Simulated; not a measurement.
# LuO8V2Cs3, RPBE: a self-consistent calculation at fixed positions

Program: an electronic-structure code (development build), plane waves with its own PAW datasets. The cell is a known structure type with other elements put in, at an estimated volume. It was generated, and needn't be a real material.

## Input

Lengths are in Å, energies in eV and positions fractional. Keys for the starting density, mixing and convergence are left out.

```yaml
crystal:
  lattice:
    - [6.0991, 0.0, 0.0]
    - [-3.04955, 5.281977, 0.0]
    - [0.0, 0.0, 7.893933]
  atoms:
    - { symbol: Lu, position: [0.0, 0.0, 0.5] }
    - { symbol: O, position: [0.6667, 0.3333, 0.036] }
    - { symbol: O, position: [0.3333, 0.6667, 0.964] }
    - { symbol: V, position: [0.6667, 0.3333, 0.2541] }
    - { symbol: V, position: [0.3333, 0.6667, 0.7459] }
    - { symbol: Cs, position: [0.0, 0.0, 0.0] }
    - { symbol: O, position: [0.3485, 0.1743, 0.3298] }
    - { symbol: O, position: [0.8257, 0.1742, 0.3298] }
    - { symbol: O, position: [0.8258, 0.6515, 0.3298] }
    - { symbol: O, position: [0.1743, 0.3485, 0.6702] }
    - { symbol: O, position: [0.1742, 0.8257, 0.6702] }
    - { symbol: O, position: [0.6515, 0.8258, 0.6702] }
    - { symbol: Cs, position: [0.6667, 0.3333, 0.7058] }
    - { symbol: Cs, position: [0.3333, 0.6667, 0.2942] }
kpoints:
  mp_grid: { grid: [4, 4, 3], shift: [0.0, 0.0, 0.5] }
magnetization:
  spin_polarized: false
scf:
  occupations: { method: fermi_dirac }
  lower_state_search: "off"
hamiltonian:
  pseudopotentials: { kind: paw }
  xc: rpbe
basis:
  ecutwfc: 420
```

## Result

- Free energy: -42188.2375 eV per cell, -3013.4455 eV per atom (its zero depends on the PAW datasets)
- Energy extrapolated to zero smearing: -42188.2375 eV per cell
- Valence electrons: 126
- k-points at the start of the run: 17
- Spin: not polarised

Electrons near each atom are the smooth valence density's integral over a sphere (radii in Å: Lu 1.40, O 0.95, V 1.40, Cs 1.40). The spheres may overlap, only waves up to 11 Å⁻¹ are summed, and the values aren't ionic charges.

| Atom | Electrons |
|---|---|
| Lu 1 | 22.89 |
| O 2 | 5.65 |
| O 3 | 5.65 |
| V 4 | 14.12 |
| V 5 | 14.12 |
| Cs 6 | 6.72 |
| O 7 | 5.69 |
| O 8 | 5.70 |
| O 9 | 5.69 |
| O 10 | 5.69 |
| O 11 | 5.70 |
| O 12 | 5.69 |
| Cs 13 | 6.78 |
| Cs 14 | 6.78 |

Long-wave Fourier components of the smooth valence density, as its integral over the cell times exp(-iG·r), in electrons:

| h k l | d, Å | Re | Im |
|---|---|---|---|
| 0 0 1 | 7.894 | -25.9 | 0.00 |
| 1 0 0 | 5.282 | 8.81 | 0.00 |
| 0 1 0 | 5.282 | 8.81 | 0.00 |
| 1 -1 0 | 5.282 | 8.78 | 0.00 |
| 1 0 1 | 4.390 | -0.49 | 0.00 |
| 1 0 -1 | 4.390 | -40.2 | 0.00 |
| 0 1 1 | 4.390 | -40.2 | 0.00 |
| 0 1 -1 | 4.390 | -0.49 | 0.00 |
| 1 -1 1 | 4.390 | -40.2 | 0.00 |
| 1 -1 -1 | 4.390 | -0.50 | 0.00 |
| 0 0 2 | 3.947 | -10.3 | 0.00 |
| 0 1 2 | 3.162 | 28.0 | 0.00 |
| 0 1 -2 | 3.162 | 24.6 | 0.00 |
| 1 0 2 | 3.162 | 24.6 | 0.00 |

This state isn't known to be the ground state.
